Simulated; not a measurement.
# Yb3Pd3Tl3, r2SCAN: a self-consistent calculation at fixed positions

Program: an electronic-structure code (development build), plane waves with its own PAW datasets. The cell is strained, with displaced atoms. It was generated, and needn't be a real material.

## Input

Lengths are in Å, energies in eV and positions fractional. Keys for the starting density, mixing and convergence are left out.

```yaml
crystal:
  lattice:
    - [3.991043, 6.908443, 0.005226]
    - [-3.969168, 6.895813, 0.009564]
    - [-0.002191, 0.004313, 4.012822]
  atoms:
    - { symbol: Yb, position: [0.574102, 0.428588, 0.506317] }
    - { symbol: Yb, position: [0.435625, 0.995775, 0.506021] }
    - { symbol: Yb, position: [0.998831, 0.585154, 0.495566] }
    - { symbol: Pd, position: [0.015702, 0.99687, 0.517329] }
    - { symbol: Pd, position: [0.337031, 0.325849, 0.014978] }
    - { symbol: Pd, position: [0.657311, 0.682123, 0.057236] }
    - { symbol: Tl, position: [0.242115, 0.772764, 0.994513] }
    - { symbol: Tl, position: [0.745487, 0.019317, 0.990869] }
    - { symbol: Tl, position: [0.017225, 0.249524, 0.989674] }
kpoints:
  mp_grid: { grid: [3, 3, 5], shift: [0.5, 0.0, 0.0] }
magnetization:
  spin_polarized: false
scf:
  occupations: { method: fermi_dirac }
  lower_state_search: standard
hamiltonian:
  pseudopotentials: { kind: paw }
  xc: r2scan
basis:
  ecutwfc: 500
```

## Result

- Free energy: -96755.9636 eV per cell, -10750.6626 eV per atom (its zero depends on the PAW datasets)
- Energy extrapolated to zero smearing: -96755.7662 eV per cell
- Valence electrons: 165
- k-points at the start of the run: 23
- Spin: not polarised

Electrons near each atom are the smooth valence density's integral over a sphere (radii in Å: Yb 1.40, Pd 1.40, Tl 1.40). The spheres may overlap, only waves up to 11 Å⁻¹ are summed, and the values aren't ionic charges.

| Atom | Electrons |
|---|---|
| Yb 1 | 21.93 |
| Yb 2 | 21.98 |
| Yb 3 | 21.93 |
| Pd 4 | 17.36 |
| Pd 5 | 17.27 |
| Pd 6 | 17.27 |
| Tl 7 | 11.40 |
| Tl 8 | 11.36 |
| Tl 9 | 11.36 |

Long-wave Fourier components of the smooth valence density, as its integral over the cell times exp(-iG·r), in electrons:

| h k l | d, Å | Re | Im |
|---|---|---|---|
| 1 0 0 | 6.905 | -7.54 | -1.79 |
| 1 1 0 | 6.902 | -6.71 | -0.72 |
| 0 1 0 | 6.886 | -1.66 | 1.44 |
| 0 0 1 | 4.013 | -16.7 | -2.45 |
| 2 1 0 | 3.989 | 10.2 | 12.9 |
| 1 -1 0 | 3.980 | 10.4 | -16.1 |
| 1 2 0 | 3.978 | 12.1 | -16.1 |
| 1 1 1 | 3.472 | -6.67 | 5.12 |
| 0 1 1 | 3.470 | 2.57 | 1.30 |
| 1 0 1 | 3.470 | -1.05 | 1.77 |
| 1 0 -1 | 3.469 | -6.57 | -4.94 |
| 1 1 -1 | 3.466 | -2.44 | -5.46 |
| 0 1 -1 | 3.464 | -5.25 | -8.38 |
| 2 0 0 | 3.453 | 34.0 | -7.00 |

This state isn't known to be the ground state.
